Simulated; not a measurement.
# Ba2F4Co2Sb2, PBE: a self-consistent calculation at fixed positions

Program: an electronic-structure code (development build), plane waves with its own PAW datasets. The cell is a known structure type with other elements put in, at an estimated volume. It was generated, and needn't be a real material.

## Input

Lengths are in Å, energies in eV and positions fractional. Keys for the starting density, mixing and convergence are left out.

```yaml
crystal:
  lattice:
    - [5.742227, 0.0, 0.0]
    - [2.871114, -6.279733, 0.0]
    - [0.0, 0.0, -5.413343]
  atoms:
    - { symbol: Ba, position: [0.8711, 0.2578, 0.75] }
    - { symbol: Ba, position: [0.1289, 0.7422, 0.25] }
    - { symbol: F, position: [0.2839, 0.0, 0.0] }
    - { symbol: F, position: [0.7161, 0.0, 0.5] }
    - { symbol: F, position: [0.7161, 0.0, 0.0] }
    - { symbol: F, position: [0.2839, 0.0, 0.5] }
    - { symbol: Co, position: [0.2468, 0.5064, 0.75], spin: 3.0 }
    - { symbol: Co, position: [0.7532, 0.4936, 0.25], spin: 3.0 }
    - { symbol: Sb, position: [0.5694, 0.8612, 0.75] }
    - { symbol: Sb, position: [0.4306, 0.1388, 0.25] }
kpoints:
  mp_grid: { grid: [4, 3, 4], shift: [0.0, 0.0, 0.5] }
magnetization:
  spin_polarized: true
  magnetic_field: 394.43
scf:
  occupations: { method: methfessel_paxton, width: 0.0598 }
hamiltonian:
  pseudopotentials: { kind: paw }
  xc: pbe
basis:
  ecutwfc: 420
```

## Result

- Free energy: -38346.1231 eV per cell, -3834.6123 eV per atom (its zero depends on the PAW datasets)
- Energy extrapolated to zero smearing: -38346.1236 eV per cell
- Valence electrons: 112
- k-points at the start of the run: 24 (the crystal's symmetry wasn't imposed)
- Spin: collinear
- Total spin moment of the cell: about 2.8 μB

Electrons near each atom are the smooth valence density's integral over a sphere (radii in Å: Ba 1.40, F 0.96, Co 1.39, Sb 1.40). The spheres may overlap, only waves up to 11 Å⁻¹ are summed, and the values aren't ionic charges. The spin moments are the program's own, from other spheres that don't overlap.

| Atom | Electrons | Spin moment, μB |
|---|---|---|
| Ba 1 | 7.45 | -0.02 |
| Ba 2 | 7.45 | -0.02 |
| F 3 | 6.83 | -0.01 |
| F 4 | 6.83 | -0.01 |
| F 5 | 6.83 | -0.01 |
| F 6 | 6.83 | -0.01 |
| Co 7 | 16.08 | 1.65 |
| Co 8 | 16.08 | 1.65 |
| Sb 9 | 13.38 | -0.01 |
| Sb 10 | 13.38 | -0.01 |

Long-wave Fourier components of the smooth valence density, as its integral over the cell times exp(-iG·r), in electrons:

| h k l | d, Å | Re | Im |
|---|---|---|---|
| 0 1 0 | 6.280 | 10.3 | 0.00 |
| 1 1 0 | 5.222 | -17.6 | 0.00 |
| 1 0 0 | 5.222 | -17.6 | 0.00 |
| 0 1 1 | 4.100 | -7.11 | 0.02 |
| 0 1 -1 | 4.100 | 7.11 | 0.02 |
| 1 1 1 | 3.758 | -12.0 | 0.02 |
| 1 1 -1 | 3.758 | 12.0 | 0.02 |
| 1 0 1 | 3.758 | 12.1 | -0.02 |
| 1 0 -1 | 3.758 | -12.1 | -0.02 |
| 1 2 0 | 3.383 | -17.5 | 0.00 |
| 1 -1 0 | 3.383 | -17.5 | 0.00 |
| 0 2 0 | 3.140 | 36.9 | 0.00 |
| 2 1 0 | 2.871 | 28.5 | 0.00 |
| 1 2 1 | 2.869 | 45.0 | 0.01 |

This state isn't known to be the ground state.
